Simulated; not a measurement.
# Ca7N2Tl3, a composed functional: a self-consistent calculation at fixed positions

Program: an electronic-structure code (development build), plane waves with its own PAW datasets. The cell matches entry 1534071 of the Crystallography Open Database, at 0.989 times its volume per atom.

## Input

Lengths are in Å, energies in eV and positions fractional. Keys for the starting density, mixing and convergence are left out.

```yaml
crystal:
  lattice:
    - [4.882605, 0.0, 0.0]
    - [2.441303, -12.336201, 0.0]
    - [0.0, 0.0, -4.862676]
  atoms:
    - { symbol: Ca, position: [0.0, 0.0, 0.0] }
    - { symbol: "N", position: [0.1027, 0.7946, 0.0] }
    - { symbol: "N", position: [0.8973, 0.2054, 0.0] }
    - { symbol: Ca, position: [0.40004, 0.19992, 0.0] }
    - { symbol: Ca, position: [0.59996, 0.80008, 0.0] }
    - { symbol: Ca, position: [0.1982, 0.6036, 0.0] }
    - { symbol: Ca, position: [0.8018, 0.3964, 0.0] }
    - { symbol: Tl, position: [0.29317, 0.41366, 0.5] }
    - { symbol: Tl, position: [0.70683, 0.58634, 0.5] }
    - { symbol: Tl, position: [0.5, 0.0, 0.5] }
    - { symbol: Ca, position: [0.0998, 0.8004, 0.5] }
    - { symbol: Ca, position: [0.9002, 0.1996, 0.5] }
kpoints:
  mp_grid: { grid: [4, 2, 4], shift: [0.0, 0.5, 0.0] }
magnetization:
  spin_polarized: false
scf:
  occupations: { method: fermi_dirac }
  lower_state_search: "off"
hamiltonian:
  pseudopotentials: { kind: paw }
  xc: { exchange: r2scan, correlation: pbesol }
basis:
  ecutwfc: 500
```

## Result

- Free energy: -47975.3317 eV per cell, -3997.9443 eV per atom (its zero depends on the PAW datasets)
- Energy extrapolated to zero smearing: -47975.2127 eV per cell
- Valence electrons: 119
- k-points at the start of the run: 12
- Spin: not polarised

Electrons near each atom are the smooth valence density's integral over a sphere (radii in Å: Ca 1.40, N 1.02, Tl 1.40). The spheres may overlap, only waves up to 11 Å⁻¹ are summed, and the values aren't ionic charges.

| Atom | Electrons |
|---|---|
| Ca 1 | 8.45 |
| N 2 | 4.81 |
| N 3 | 4.81 |
| Ca 4 | 8.50 |
| Ca 5 | 8.50 |
| Ca 6 | 8.48 |
| Ca 7 | 8.48 |
| Tl 8 | 11.36 |
| Tl 9 | 11.36 |
| Tl 10 | 11.39 |
| Ca 11 | 8.50 |
| Ca 12 | 8.50 |

Long-wave Fourier components of the smooth valence density, as its integral over the cell times exp(-iG·r), in electrons:

| h k l | d, Å | Re | Im |
|---|---|---|---|
| 0 1 0 | 12.336 | 0.11 | 0.00 |
| 0 2 0 | 6.168 | -0.85 | 0.00 |
| 0 0 1 | 4.863 | 1.86 | 0.00 |
| 1 0 0 | 4.790 | 4.30 | 0.00 |
| 1 1 0 | 4.790 | 4.30 | 0.00 |
| 0 1 1 | 4.524 | 4.95 | 0.00 |
| 0 1 -1 | 4.524 | 4.95 | 0.00 |
| 1 2 0 | 4.198 | -3.49 | 0.00 |
| 1 -1 0 | 4.198 | -3.49 | 0.00 |
| 0 3 0 | 4.112 | -6.84 | 0.00 |
| 0 2 1 | 3.819 | -13.9 | 0.00 |
| 0 2 -1 | 3.819 | -13.9 | 0.00 |
| 1 3 0 | 3.471 | -13.1 | 0.00 |
| 1 -2 0 | 3.471 | -13.1 | 0.00 |

This state isn't known to be the ground state.
